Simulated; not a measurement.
# In2Te4K2, r2SCAN0: a self-consistent calculation at fixed positions

Program: an electronic-structure code (development build), plane waves with its own PAW datasets. The cell matches entry 7222840 of the Crystallography Open Database, at 1.015 times its volume per atom.

## Input

Lengths are in Å, energies in eV and positions fractional. Keys for the starting density, mixing and convergence are left out.

```yaml
crystal:
  lattice:
    - [-4.281502, 4.281502, 3.71365]
    - [4.281502, -4.281502, 3.71365]
    - [4.281502, 4.281502, -3.71365]
  atoms:
    - { symbol: In, position: [0.75, 0.25, 0.5] }
    - { symbol: In, position: [0.25, 0.75, 0.5] }
    - { symbol: Te, position: [0.677, 0.177, 0.854] }
    - { symbol: Te, position: [0.177, 0.323, 0.5] }
    - { symbol: Te, position: [0.323, 0.823, 0.146] }
    - { symbol: Te, position: [0.823, 0.677, 0.5] }
    - { symbol: K, position: [0.25, 0.25, 0.0] }
    - { symbol: K, position: [0.75, 0.75, 0.0] }
kpoints:
  mp_grid: { grid: [2, 2, 2], shift: [0, 0, 0] }
magnetization:
  spin_polarized: false
scf:
  occupations: { method: fermi_dirac }
hamiltonian:
  pseudopotentials: { kind: paw }
  xc: r2scan0
basis:
  ecutwfc: 500
```

## Result

The hybrid ran on the mesh above. Its free energy and density were then corrected to a 3×3×3 mesh, by adding the change that an r2SCAN run showed between the two meshes.

- Free energy: -42294.7971 eV per cell, -5286.8496 eV per atom (its zero depends on the PAW datasets)
- Valence electrons: 108
- k-points at the start of the run: 4
- Spin: not polarised

Electrons near each atom are the smooth valence density's integral over a sphere (radii in Å: In 1.40, Te 1.40, K 1.40). The spheres may overlap, only waves up to 11 Å⁻¹ are summed, and the values aren't ionic charges.

| Atom | Electrons |
|---|---|
| In 1 | 11.37 |
| In 2 | 11.37 |
| Te 3 | 14.15 |
| Te 4 | 14.15 |
| Te 5 | 14.15 |
| Te 6 | 14.15 |
| K 7 | 7.82 |
| K 8 | 7.82 |

Long-wave Fourier components of the smooth valence density, as its integral over the cell times exp(-iG·r), in electrons:

| h k l | d, Å | Re | Im |
|---|---|---|---|
| 0 0 1 | 6.055 | -17.9 | 0.00 |
| 1 -1 0 | 6.055 | -17.9 | 0.00 |
| 1 -1 -1 | 4.282 | 2.70 | 0.00 |
| 1 -1 1 | 4.282 | 2.70 | 0.00 |
| 1 1 -1 | 3.714 | 15.3 | 0.00 |
| 0 1 1 | 3.404 | 29.7 | 0.00 |
| 0 1 -2 | 3.404 | -29.7 | 0.00 |
| 1 0 -2 | 3.404 | 29.7 | 0.00 |
| 1 -2 0 | 3.404 | -29.7 | 0.00 |
| 1 -2 1 | 3.404 | 29.7 | 0.00 |
| 2 -1 0 | 3.404 | 29.7 | 0.00 |
| 2 -1 -1 | 3.404 | -29.7 | 0.00 |
| 1 0 1 | 3.404 | -29.7 | 0.00 |
| 1 1 -2 | 3.166 | -2.54 | 0.00 |

This state isn't known to be the ground state.
